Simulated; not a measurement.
# SrCd3Mg, PBE with spin-orbit coupling: a self-consistent calculation at fixed positions

Program: an electronic-structure code (development build), plane waves with its own PAW datasets. The cell is a known structure type with other elements put in, at an estimated volume. It was generated, and needn't be a real material.

## Input

Lengths are in Å, energies in eV and positions fractional. Keys for the starting density, mixing and convergence are left out.

```yaml
crystal:
  lattice:
    - [0.0, 4.615596, 0.0]
    - [4.615596, 0.0, 0.0]
    - [2.307798, 2.307798, -6.214987]
  atoms:
    - { symbol: Sr, position: [0.0, 0.0, 0.0] }
    - { symbol: Cd, position: [0.6108, 0.6108, 0.7784] }
    - { symbol: Cd, position: [0.3892, 0.3892, 0.2216] }
    - { symbol: Cd, position: [0.75, 0.25, 0.5] }
    - { symbol: Mg, position: [0.25, 0.75, 0.5] }
kpoints:
  mp_grid: { grid: [4, 4, 3], shift: [0.5, 0.5, 0.0] }
magnetization:
  noncollinear: true
  spin_orbit: true
scf:
  occupations: { method: fermi_dirac }
hamiltonian:
  pseudopotentials: { kind: paw_fr }
  xc: pbe
basis:
  ecutwfc: 420
```

## Result

- Free energy: -30241.2517 eV per cell, -6048.2503 eV per atom (its zero depends on the PAW datasets)
- Energy extrapolated to zero smearing: -30241.1888 eV per cell
- Valence electrons: 80
- k-points at the start of the run: 16
- Spin: spinor wavefunctions, with every site's spin moment under 0.01 μB

Electrons near each atom are the smooth valence density's integral over a sphere (radii in Å: Sr 1.40, Cd 1.40, Mg 1.40). The spheres may overlap, only waves up to 11 Å⁻¹ are summed, and the values aren't ionic charges.

| Atom | Electrons |
|---|---|
| Sr 1 | 7.99 |
| Cd 2 | 18.84 |
| Cd 3 | 18.84 |
| Cd 4 | 18.77 |
| Mg 5 | 8.90 |

Long-wave Fourier components of the smooth valence density, as its integral over the cell times exp(-iG·r), in electrons:

| h k l | d, Å | Re | Im |
|---|---|---|---|
| 0 0 1 | 6.215 | -12.7 | 0.00 |
| 0 1 0 | 4.327 | -18.5 | -8.10 |
| 0 1 1 | 4.327 | -18.5 | 8.10 |
| 1 0 0 | 4.327 | -18.5 | 8.10 |
| 1 0 1 | 4.327 | -18.5 | -8.10 |
| 1 1 1 | 3.264 | 11.8 | 0.00 |
| 1 -1 0 | 3.264 | 11.8 | 0.00 |
| 0 0 2 | 3.107 | -0.10 | 0.00 |
| 0 1 2 | 3.083 | 18.3 | -6.56 |
| 0 1 -1 | 3.083 | 18.3 | 6.55 |
| 1 0 2 | 3.083 | 18.3 | 6.56 |
| 1 0 -1 | 3.083 | 18.3 | -6.55 |
| 1 1 0 | 2.889 | 29.0 | 0.00 |
| 1 1 2 | 2.889 | 29.1 | 0.00 |

This state isn't known to be the ground state.
